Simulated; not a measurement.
# BiAgCs2Br6, PBE: a self-consistent calculation at fixed positions

Program: an electronic-structure code (development build), plane waves with its own PAW datasets. The cell is strained, with displaced atoms. It was generated, and needn't be a real material.

## Input

Lengths are in Å, energies in eV and positions fractional. Keys for the starting density, mixing and convergence are left out.

```yaml
crystal:
  lattice:
    - [0.015184, 5.699045, 5.636595]
    - [5.739459, 0.033305, 5.618475]
    - [5.672484, 5.61395, 0.100279]
  atoms:
    - { symbol: Bi, position: [0.99806, 0.006377, 0.006079] }
    - { symbol: Ag, position: [0.499534, 0.506407, 0.497125] }
    - { symbol: Cs, position: [0.25297, 0.244944, 0.259185] }
    - { symbol: Cs, position: [0.74744, 0.753689, 0.751288] }
    - { symbol: Br, position: [0.260229, 0.749146, 0.244958] }
    - { symbol: Br, position: [0.25936, 0.741056, 0.753764] }
    - { symbol: Br, position: [0.744402, 0.258881, 0.745317] }
    - { symbol: Br, position: [0.755902, 0.245232, 0.256954] }
    - { symbol: Br, position: [0.242038, 0.248165, 0.759437] }
    - { symbol: Br, position: [0.744538, 0.759787, 0.257444] }
kpoints:
  mp_grid: { grid: [3, 3, 3], shift: [0.0, 0.0, 0.5] }
magnetization:
  spin_polarized: false
scf:
  occupations: { method: gaussian, width: 0.2814 }
  lower_state_search: "off"
hamiltonian:
  pseudopotentials: { kind: paw }
  xc: pbe
basis:
  ecutwfc: 420
```

## Result

- Free energy: -48038.9852 eV per cell, -4803.8985 eV per atom (its zero depends on the PAW datasets)
- Energy extrapolated to zero smearing: -48038.9852 eV per cell
- Valence electrons: 94
- k-points at the start of the run: 14
- Spin: not polarised

Electrons near each atom are the smooth valence density's integral over a sphere (radii in Å: Bi 1.40, Ag 1.40, Cs 1.40, Br 1.40). The spheres may overlap, only waves up to 11 Å⁻¹ are summed, and the values aren't ionic charges.

| Atom | Electrons |
|---|---|
| Bi 1 | 12.64 |
| Ag 2 | 17.89 |
| Cs 3 | 6.67 |
| Cs 4 | 6.67 |
| Br 5 | 6.08 |
| Br 6 | 6.07 |
| Br 7 | 6.07 |
| Br 8 | 6.08 |
| Br 9 | 6.10 |
| Br 10 | 6.10 |

Long-wave Fourier components of the smooth valence density, as its integral over the cell times exp(-iG·r), in electrons:

| h k l | d, Å | Re | Im |
|---|---|---|---|
| 1 1 1 | 6.568 | -4.31 | -0.45 |
| 1 0 0 | 6.544 | -5.45 | 0.12 |
| 0 1 0 | 6.514 | -4.29 | 0.22 |
| 0 0 1 | 6.412 | -4.97 | -0.74 |
| 0 1 1 | 5.698 | 27.0 | -1.86 |
| 1 0 1 | 5.639 | 27.0 | -0.73 |
| 1 1 0 | 5.576 | 27.0 | -1.67 |
| 1 -1 0 | 4.027 | 25.5 | 2.40 |
| 1 2 1 | 4.015 | 25.4 | -1.99 |
| 2 1 1 | 4.008 | 25.4 | -1.66 |
| 1 1 2 | 3.989 | 25.3 | -1.95 |
| 1 0 -1 | 3.956 | 25.2 | -0.51 |
| 0 1 -1 | 3.923 | 25.1 | 0.34 |
| 0 2 1 | 3.442 | -4.87 | -0.22 |

This state isn't known to be the ground state.
